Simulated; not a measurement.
# P2Re2Ca2, r2SCAN: a self-consistent calculation at fixed positions

Program: an electronic-structure code (development build), plane waves with its own PAW datasets. The cell is a known structure type with other elements put in, at an estimated volume. It was generated, and needn't be a real material.

## Input

Lengths are in Å, energies in eV and positions fractional. Keys for the starting density, mixing and convergence are left out.

```yaml
crystal:
  lattice:
    - [4.17996, 0.0, 0.0]
    - [-2.08998, 3.619954, 0.0]
    - [0.0, 0.0, 7.749419]
  atoms:
    - { symbol: P, position: [0.3333, 0.6667, 0.75] }
    - { symbol: P, position: [0.6666, 0.3333, 0.25] }
    - { symbol: Re, position: [0.3333, 0.6667, 0.25] }
    - { symbol: Re, position: [0.6666, 0.3333, 0.75] }
    - { symbol: Ca, position: [0.0, 0.0, 0.0] }
    - { symbol: Ca, position: [0.0, 0.0, 0.5] }
kpoints:
  mp_grid: { grid: [5, 5, 3], shift: [0.0, 0.0, 0.0] }
magnetization:
  spin_polarized: false
scf:
  occupations: { method: fermi_dirac }
  lower_state_search: "off"
hamiltonian:
  pseudopotentials: { kind: paw }
  xc: r2scan
basis:
  ecutwfc: 500
```

## Result

- Free energy: -26923.9236 eV per cell, -4487.3206 eV per atom (its zero depends on the PAW datasets)
- Energy extrapolated to zero smearing: -26923.8480 eV per cell
- Valence electrons: 60
- k-points at the start of the run: 18
- Spin: not polarised

Electrons near each atom are the smooth valence density's integral over a sphere (radii in Å: P 1.39, Re 1.40, Ca 1.40). The spheres may overlap, only waves up to 11 Å⁻¹ are summed, and the values aren't ionic charges.

| Atom | Electrons |
|---|---|
| P 1 | 4.88 |
| P 2 | 4.88 |
| Re 3 | 13.78 |
| Re 4 | 13.78 |
| Ca 5 | 8.57 |
| Ca 6 | 8.57 |

Long-wave Fourier components of the smooth valence density, as its integral over the cell times exp(-iG·r), in electrons:

| h k l | d, Å | Re | Im |
|---|---|---|---|
| 0 0 2 | 3.875 | -12.4 | 0.00 |
| 0 1 0 | 3.620 | 0.53 | 0.00 |
| 1 0 0 | 3.620 | 0.53 | 0.00 |
| 1 -1 0 | 3.620 | 0.53 | 0.00 |
| 0 1 1 | 3.280 | 12.1 | 0.00 |
| 0 1 -1 | 3.280 | -12.1 | 0.00 |
| 1 0 1 | 3.280 | -12.1 | 0.00 |
| 1 0 -1 | 3.280 | 12.1 | 0.00 |
| 1 -1 1 | 3.280 | 12.1 | 0.00 |
| 1 -1 -1 | 3.280 | -12.1 | 0.00 |
| 0 1 2 | 2.645 | 18.4 | 0.00 |
| 0 1 -2 | 2.645 | 18.4 | 0.00 |
| 1 0 2 | 2.645 | 18.4 | 0.00 |
| 1 0 -2 | 2.645 | 18.4 | 0.00 |

This state isn't known to be the ground state.
